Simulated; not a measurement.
# AsNd, RPBE: a self-consistent calculation at fixed positions

Program: an electronic-structure code (development build), plane waves with its own PAW datasets. The cell is a known structure type with other elements put in, then strained and with its atoms displaced. It was generated, and needn't be a real material.

## Input

Lengths are in Å, energies in eV and positions fractional. Keys for the starting density, mixing and convergence are left out.

```yaml
crystal:
  lattice:
    - [-0.008291, 2.964639, 2.970935]
    - [3.090007, -0.060876, 3.023521]
    - [3.040314, 2.967532, -0.011184]
  atoms:
    - { symbol: As, position: [0.514772, 0.481463, 0.54189] }
    - { symbol: Nd, position: [0.934598, 0.945069, 0.143329] }
kpoints:
  mp_grid: { grid: [5, 5, 5], shift: [0.0, 0.5, 0.5] }
magnetization:
  spin_polarized: false
scf:
  occupations: { method: fermi_dirac, width: 0.116 }
  lower_state_search: "off"
hamiltonian:
  pseudopotentials: { kind: paw }
  xc: rpbe
basis:
  ecutwfc: 420
```

## Result

- Free energy: -12204.1496 eV per cell, -6102.0748 eV per atom (its zero depends on the PAW datasets)
- Energy extrapolated to zero smearing: -12203.7697 eV per cell
- Valence electrons: 29
- k-points at the start of the run: 63
- Spin: not polarised

Electrons near each atom are the smooth valence density's integral over a sphere (radii in Å: As 1.40, Nd 1.40). The spheres may overlap, only waves up to 11 Å⁻¹ are summed, and the values aren't ionic charges.

| Atom | Electrons |
|---|---|
| As 1 | 14.22 |
| Nd 2 | 11.54 |

Long-wave Fourier components of the smooth valence density, as its integral over the cell times exp(-iG·r), in electrons:

| h k l | d, Å | Re | Im |
|---|---|---|---|
| 0 1 0 | 3.553 | -3.74 | 1.38 |
| 0 0 1 | 3.477 | -5.94 | -3.20 |
| 1 0 0 | 3.471 | -3.97 | 4.13 |
| 1 1 1 | 3.458 | -3.14 | 1.53 |
| 0 1 1 | 3.069 | 15.9 | -5.03 |
| 1 1 0 | 3.002 | 14.8 | 4.66 |
| 1 0 1 | 2.996 | 15.2 | -6.57 |
| 1 -1 0 | 2.164 | 11.3 | -1.34 |
| 1 2 1 | 2.160 | 11.3 | -0.19 |
| 0 1 -1 | 2.143 | 8.25 | 6.35 |
| 1 0 -1 | 2.132 | 8.40 | 4.86 |
| 1 1 2 | 2.124 | 8.46 | -6.83 |
| 2 1 1 | 2.099 | 10.5 | -1.49 |
| 0 2 1 | 1.863 | -3.96 | -0.32 |

This state isn't known to be the ground state.
